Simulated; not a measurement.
# S8Mo6Sn, PBE: a self-consistent calculation at fixed positions

Program: an electronic-structure code (development build), plane waves with its own PAW datasets. The cell is a crystal's, with a point defect. It was generated, and needn't be a real material.

## Input

Lengths are in Å, energies in eV and positions fractional. Keys for the starting density, mixing and convergence are left out.

```yaml
crystal:
  lattice:
    - [6.677062, 0.013882, 0.005115]
    - [0.048848, 6.681354, -0.001784]
    - [0.040153, 0.033066, 6.673878]
  atoms:
    - { symbol: S, position: [0.367644, 0.112509, 0.739682] }
    - { symbol: S, position: [0.747917, 0.384075, 0.138315] }
    - { symbol: S, position: [0.118628, 0.734784, 0.370772] }
    - { symbol: S, position: [0.628034, 0.865227, 0.247016] }
    - { symbol: Mo, position: [0.256948, 0.639284, 0.883397] }
    - { symbol: S, position: [0.885816, 0.255786, 0.624084] }
    - { symbol: S, position: [0.222858, 0.228137, 0.248585] }
    - { symbol: S, position: [0.754581, 0.751621, 0.766505] }
    - { symbol: Sn, position: [0.010763, 0.002127, 0.993542] }
    - { symbol: Mo, position: [0.235728, 0.424872, 0.56406] }
    - { symbol: S, position: [0.567717, 0.253672, 0.409921] }
    - { symbol: Mo, position: [0.42143, 0.556655, 0.20446] }
    - { symbol: Mo, position: [0.789769, 0.579104, 0.423374] }
    - { symbol: Mo, position: [0.429498, 0.772655, 0.576108] }
    - { symbol: Mo, position: [0.592563, 0.42621, 0.778599] }
kpoints:
  mp_grid: { grid: [3, 3, 3], shift: [0.5, 0.0, 0.5] }
magnetization:
  spin_polarized: false
scf:
  occupations: { method: fermi_dirac }
  lower_state_search: "off"
hamiltonian:
  pseudopotentials: { kind: paw }
  xc: pbe
basis:
  ecutwfc: 420
```

## Result

- Free energy: -42976.8437 eV per cell, -2865.1229 eV per atom (its zero depends on the PAW datasets)
- Energy extrapolated to zero smearing: -42976.6755 eV per cell
- Valence electrons: 146
- k-points at the start of the run: 14
- Spin: not polarised

Electrons near each atom are the smooth valence density's integral over a sphere (radii in Å: S 1.32, Mo 1.40, Sn 1.40). The spheres may overlap, only waves up to 11 Å⁻¹ are summed, and the values aren't ionic charges.

| Atom | Electrons |
|---|---|
| S 1 | 5.33 |
| S 2 | 5.48 |
| S 3 | 5.43 |
| S 4 | 5.33 |
| Mo 5 | 12.76 |
| S 6 | 5.33 |
| S 7 | 5.32 |
| S 8 | 5.37 |
| Sn 9 | 12.01 |
| Mo 10 | 12.77 |
| S 11 | 5.32 |
| Mo 12 | 12.82 |
| Mo 13 | 12.75 |
| Mo 14 | 12.78 |
| Mo 15 | 12.64 |

Long-wave Fourier components of the smooth valence density, as the integral over the cell of the density times exp(-iG·r), in electrons:

| h k l | d, Å | Re | Im |
|---|---|---|---|
| 0 1 0 | 6.681 | -34.4 | 12.5 |
| 1 0 0 | 6.677 | -19.4 | -10.7 |
| 0 0 1 | 6.674 | -13.7 | 7.02 |
| 1 1 0 | 4.745 | 23.9 | -4.44 |
| 1 0 1 | 4.736 | 15.9 | -5.86 |
| 0 1 1 | 4.733 | 16.5 | -1.05 |
| 0 1 -1 | 4.711 | 13.9 | -0.71 |
| 1 0 -1 | 4.704 | 4.77 | 0.99 |
| 1 -1 0 | 4.701 | 14.4 | 7.42 |
| 1 1 1 | 3.882 | 23.4 | 11.5 |
| 1 1 -1 | 3.852 | 25.1 | 0.80 |
| 1 -1 1 | 3.846 | 9.18 | -6.55 |
| 1 -1 -1 | 3.841 | 10.8 | 4.24 |
| 0 2 0 | 3.341 | 5.88 | -3.46 |

This state isn't known to be the ground state.
